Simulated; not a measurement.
# Pu2P2, LDA: a self-consistent calculation at fixed positions

Program: an electronic-structure code (development build), plane waves with its own PAW datasets. The cell is a known structure type with other elements put in, at an estimated volume. It was generated, and needn't be a real material.

## Input

Lengths are in Å, energies in eV and positions fractional. Keys for the starting density, mixing and convergence are left out.

```yaml
crystal:
  lattice:
    - [5.917804, 2.958902, 2.958902]
    - [2.958902, 5.917804, 2.958902]
    - [2.958902, 2.958902, 5.917804]
  atoms:
    - { symbol: Pu, position: [0.0, 0.0, 0.0], spin: 5.0 }
    - { symbol: Pu, position: [0.5, 0.5, 0.5], spin: 5.0 }
    - { symbol: P, position: [0.25, 0.25, 0.25] }
    - { symbol: P, position: [0.75, 0.75, 0.75] }
kpoints:
  mp_grid: { grid: [5, 5, 5], shift: [0.0, 0.0, 0.0] }
magnetization:
  spin_polarized: true
scf:
  occupations: { method: fermi_dirac, width: 0.0167 }
hamiltonian:
  pseudopotentials: { kind: paw }
  xc: lda
basis:
  ecutwfc: 420
```

## Result

- Free energy: -30810.5228 eV per cell, -7702.6307 eV per atom (its zero depends on the PAW datasets)
- Energy extrapolated to zero smearing: -30810.5133 eV per cell
- Valence electrons: 42
- k-points at the start of the run: 19
- Spin: collinear
- Total spin moment of the cell: about 10.0 μB

Electrons near each atom are the smooth valence density's integral over a sphere (radii in Å: Pu 1.40, P 1.39). The spheres may overlap, only waves up to 11 Å⁻¹ are summed, and the values aren't ionic charges. The spin moments are the program's own, from other spheres that don't overlap.

| Atom | Electrons | Spin moment, μB |
|---|---|---|
| Pu 1 | 13.16 | 4.75 |
| Pu 2 | 13.16 | 4.75 |
| P 3 | 4.51 | -0.18 |
| P 4 | 4.51 | -0.18 |

Long-wave Fourier components of the smooth valence density, as the integral over the cell of the density times exp(-iG·r), in electrons:

| h k l | d, Å | Re | Im |
|---|---|---|---|
| 0 1 1 | 3.417 | 12.6 | 0.00 |
| 1 0 1 | 3.417 | 12.6 | 0.00 |
| 1 1 0 | 3.417 | 12.6 | 0.00 |
| 2 2 2 | 3.417 | 12.6 | 0.00 |
| 1 1 2 | 2.959 | 18.1 | 0.00 |
| 1 2 1 | 2.959 | 18.1 | 0.00 |
| 2 1 1 | 2.959 | 18.1 | 0.00 |
| 1 0 -1 | 2.092 | 8.75 | 0.00 |
| 1 -1 0 | 2.092 | 8.75 | 0.00 |
| 2 3 3 | 2.092 | 8.76 | 0.00 |
| 0 1 -1 | 2.092 | 8.75 | 0.00 |
| 3 3 2 | 2.092 | 8.76 | 0.00 |
| 3 2 3 | 2.092 | 8.76 | 0.00 |
| 0 0 2 | 1.784 | 5.08 | 0.00 |

This state isn't known to be the ground state. An open f shell has many self-consistent states, and a run often ends in a higher one.
